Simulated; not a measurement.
# GaNaSe2, r2SCAN: a self-consistent calculation at fixed positions

Program: an electronic-structure code (development build), plane waves with its own PAW datasets. The cell is a known structure type with other elements put in, at an estimated volume. It was generated, and needn't be a real material.

## Input

Lengths are in Å, energies in eV and positions fractional. Keys for the starting density, mixing and convergence are left out.

```yaml
crystal:
  lattice:
    - [1.91016, 3.308489, 0.0]
    - [-1.91016, 3.308489, 0.0]
    - [0.0, -2.20566, 6.660195]
  atoms:
    - { symbol: Ga, position: [0.0, 0.0, 0.0] }
    - { symbol: Na, position: [0.5, 0.5, 0.5] }
    - { symbol: Se, position: [0.26, 0.26, 0.78] }
    - { symbol: Se, position: [0.74, 0.74, 0.22] }
kpoints:
  mp_grid: { grid: [6, 6, 3], shift: [0.5, 0.5, 0.0] }
magnetization:
  spin_polarized: false
scf:
  occupations: { method: fermi_dirac }
  lower_state_search: "off"
hamiltonian:
  pseudopotentials: { kind: paw }
  xc: r2scan
basis:
  ecutwfc: 500
```

## Result

- Free energy: -16238.5739 eV per cell, -4059.6435 eV per atom (its zero depends on the PAW datasets)
- Energy extrapolated to zero smearing: -16238.5737 eV per cell
- Valence electrons: 54
- k-points at the start of the run: 33
- Spin: not polarised

Electrons near each atom are the smooth valence density's integral over a sphere (radii in Å: Ga 1.40, Na 1.40, Se 1.40). The spheres may overlap, only waves up to 11 Å⁻¹ are summed, and the values aren't ionic charges.

| Atom | Electrons |
|---|---|
| Ga 1 | 11.87 |
| Na 2 | 8.27 |
| Se 3 | 15.16 |
| Se 4 | 15.16 |

Long-wave Fourier components of the smooth valence density, as the integral over the cell of the density times exp(-iG·r), in electrons:

| h k l | d, Å | Re | Im |
|---|---|---|---|
| 0 0 1 | 6.660 | 9.06 | 0.00 |
| 0 0 2 | 3.330 | -5.26 | 0.00 |
| 0 1 0 | 3.264 | 1.10 | 0.00 |
| 1 0 0 | 3.264 | 1.10 | 0.00 |
| 1 1 -1 | 3.264 | 1.10 | 0.00 |
| 0 1 -1 | 3.141 | -6.37 | 0.00 |
| 1 0 -1 | 3.141 | -6.37 | 0.00 |
| 1 1 0 | 3.141 | -6.37 | 0.00 |
| 0 1 1 | 2.758 | 35.0 | 0.00 |
| 1 0 1 | 2.758 | 35.0 | 0.00 |
| 1 1 -2 | 2.758 | 35.0 | 0.00 |
| 0 1 -2 | 2.548 | -3.99 | 0.00 |
| 1 0 -2 | 2.548 | -3.99 | 0.00 |
| 1 1 1 | 2.548 | -3.99 | 0.00 |

This state isn't known to be the ground state.
